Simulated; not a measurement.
# PtCoF6, r2SCAN: a self-consistent calculation at fixed positions

Program: an electronic-structure code (development build), plane waves with its own PAW datasets. The cell is strained, with displaced atoms. It was generated, and needn't be a real material.

## Input

Lengths are in Å, energies in eV and positions fractional. Keys for the starting density, mixing and convergence are left out.

```yaml
crystal:
  lattice:
    - [5.161623, -0.012836, -0.034181]
    - [-2.591928, 4.428681, 0.050934]
    - [-0.024058, -2.912193, 4.421155]
  atoms:
    - { symbol: Pt, position: [0.971292, 0.954556, 0.999072] }
    - { symbol: Co, position: [0.493632, 0.995211, 0.446089] }
    - { symbol: F, position: [0.241682, 0.870075, 0.755653] }
    - { symbol: F, position: [0.856529, 0.114057, 0.787631] }
    - { symbol: F, position: [0.645312, 0.521624, 0.755947] }
    - { symbol: F, position: [0.729919, 0.063228, 0.203142] }
    - { symbol: F, position: [0.110212, 0.866828, 0.244057] }
    - { symbol: F, position: [0.356877, 0.455132, 0.218238] }
kpoints:
  mp_grid: { grid: [4, 5, 4], shift: [0.5, 0.5, 0.5] }
magnetization:
  spin_polarized: true
scf:
  occupations: { method: fermi_dirac }
hamiltonian:
  pseudopotentials: { kind: paw }
  xc: r2scan
basis:
  ecutwfc: 500
```

## Result

- Free energy: -22521.6757 eV per cell, -2815.2095 eV per atom (its zero depends on the PAW datasets)
- Energy extrapolated to zero smearing: -22521.6756 eV per cell
- Valence electrons: 77
- k-points at the start of the run: 40
- Spin: collinear
- Total spin moment of the cell: about 3.0 μB

Electrons near each atom are the smooth valence density's integral over a sphere (radii in Å: Pt 1.40, Co 1.39, F 0.96). The spheres may overlap, only waves up to 11 Å⁻¹ are summed, and the values aren't ionic charges. The spin moments are the program's own, from other spheres that don't overlap.

| Atom | Electrons | Spin moment, μB |
|---|---|---|
| Pt 1 | 18.61 | 0.03 |
| Co 2 | 16.58 | 2.47 |
| F 3 | 6.72 | 0.02 |
| F 4 | 6.77 | 0.02 |
| F 5 | 6.95 | 0.03 |
| F 6 | 6.92 | 0.05 |
| F 7 | 6.89 | 0.04 |
| F 8 | 6.75 | 0.03 |

Long-wave Fourier components of the smooth valence density, as the integral over the cell of the density times exp(-iG·r), in electrons:

| h k l | d, Å | Re | Im |
|---|---|---|---|
| 0 0 1 | 4.443 | 5.44 | -4.38 |
| 1 -1 0 | 4.261 | 1.28 | -1.38 |
| 1 0 0 | 4.215 | -0.44 | 2.65 |
| 0 1 -1 | 4.177 | 1.81 | 7.25 |
| 0 1 0 | 3.712 | 31.7 | 5.57 |
| 1 0 -1 | 3.706 | 31.0 | -0.20 |
| 1 -1 1 | 3.677 | 29.9 | 4.05 |
| 1 -1 -1 | 2.697 | 16.3 | -0.26 |
| 1 0 1 | 2.662 | 14.9 | 7.56 |
| 0 1 -2 | 2.641 | 13.7 | -7.40 |
| 2 -1 0 | 2.581 | 6.08 | 0.39 |
| 1 -2 1 | 2.565 | 7.18 | 1.19 |
| 1 1 -1 | 2.554 | 5.01 | 0.28 |
| 0 1 1 | 2.299 | -1.75 | -3.69 |

This state isn't known to be the ground state.
